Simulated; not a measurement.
# Cd2Se2O6, r2SCAN with spin-orbit coupling: a self-consistent calculation at fixed positions

Program: an electronic-structure code (development build), plane waves with its own PAW datasets. The cell is a known structure type with other elements put in, at an estimated volume. It was generated, and needn't be a real material.

## Input

Lengths are in Å, energies in eV and positions fractional. Keys for the starting density, mixing and convergence are left out.

```yaml
crystal:
  lattice:
    - [2.749036, 4.761468, 0.0]
    - [-2.749036, 4.761468, 0.0]
    - [-2.749036, 1.587152, 6.069666]
  atoms:
    - { symbol: Cd, position: [0.0, 0.0, 0.0] }
    - { symbol: Cd, position: [0.5, 0.0, 0.5] }
    - { symbol: Se, position: [0.25, 0.5, 0.75] }
    - { symbol: Se, position: [0.75, 0.5, 0.25] }
    - { symbol: O, position: [0.51, 0.24, 0.75] }
    - { symbol: O, position: [0.25, 0.76, 0.75] }
    - { symbol: O, position: [0.99, 0.5, 0.75] }
    - { symbol: O, position: [0.49, 0.76, 0.25] }
    - { symbol: O, position: [0.75, 0.24, 0.25] }
    - { symbol: O, position: [0.01, 0.5, 0.25] }
kpoints:
  mp_grid: { grid: [4, 4, 3], shift: [0.0, 0.5, 0.5] }
magnetization:
  noncollinear: true
  spin_orbit: true
scf:
  occupations: { method: fermi_dirac }
hamiltonian:
  pseudopotentials: { kind: paw_fr }
  xc: r2scan
basis:
  ecutwfc: 500
```

## Result

- Free energy: -30856.9109 eV per cell, -3085.6911 eV per atom (its zero depends on the PAW datasets)
- Energy extrapolated to zero smearing: -30856.8554 eV per cell
- Valence electrons: 108
- k-points at the start of the run: 48 (the crystal's symmetry wasn't imposed)
- Spin: spinor wavefunctions, with every site's spin moment under 0.01 μB

Electrons near each atom are the smooth valence density's integral over a sphere (radii in Å: Cd 1.40, Se 1.40, O 0.95). The spheres may overlap, only waves up to 11 Å⁻¹ are summed, and the values aren't ionic charges.

| Atom | Electrons |
|---|---|
| Cd 1 | 18.59 |
| Cd 2 | 18.59 |
| Se 3 | 20.67 |
| Se 4 | 20.67 |
| O 5 | 6.17 |
| O 6 | 6.17 |
| O 7 | 6.17 |
| O 8 | 6.17 |
| O 9 | 6.17 |
| O 10 | 6.17 |

Long-wave Fourier components of the smooth valence density, as its integral over the cell times exp(-iG·r), in electrons:

| h k l | d, Å | Re | Im |
|---|---|---|---|
| 0 1 0 | 4.219 | -1.97 | 0.00 |
| 1 0 -1 | 4.219 | -1.97 | 0.00 |
| 1 1 1 | 4.219 | -1.97 | 0.00 |
| 1 1 -1 | 3.290 | 59.1 | 0.00 |
| 0 1 2 | 3.290 | 59.1 | 0.00 |
| 1 0 1 | 3.290 | 59.1 | 0.00 |
| 0 0 2 | 3.035 | -21.2 | 0.00 |
| 1 -1 -1 | 2.749 | 36.0 | 0.00 |
| 1 2 1 | 2.749 | 36.0 | 0.00 |
| 2 1 0 | 2.749 | 36.0 | 0.00 |
| 1 -1 0 | 2.504 | -16.6 | 0.00 |
| 1 -1 -2 | 2.504 | 16.6 | 0.00 |
| 1 2 0 | 2.504 | 16.6 | 0.00 |
| 2 1 -1 | 2.504 | -16.6 | 0.00 |

This state isn't known to be the ground state.
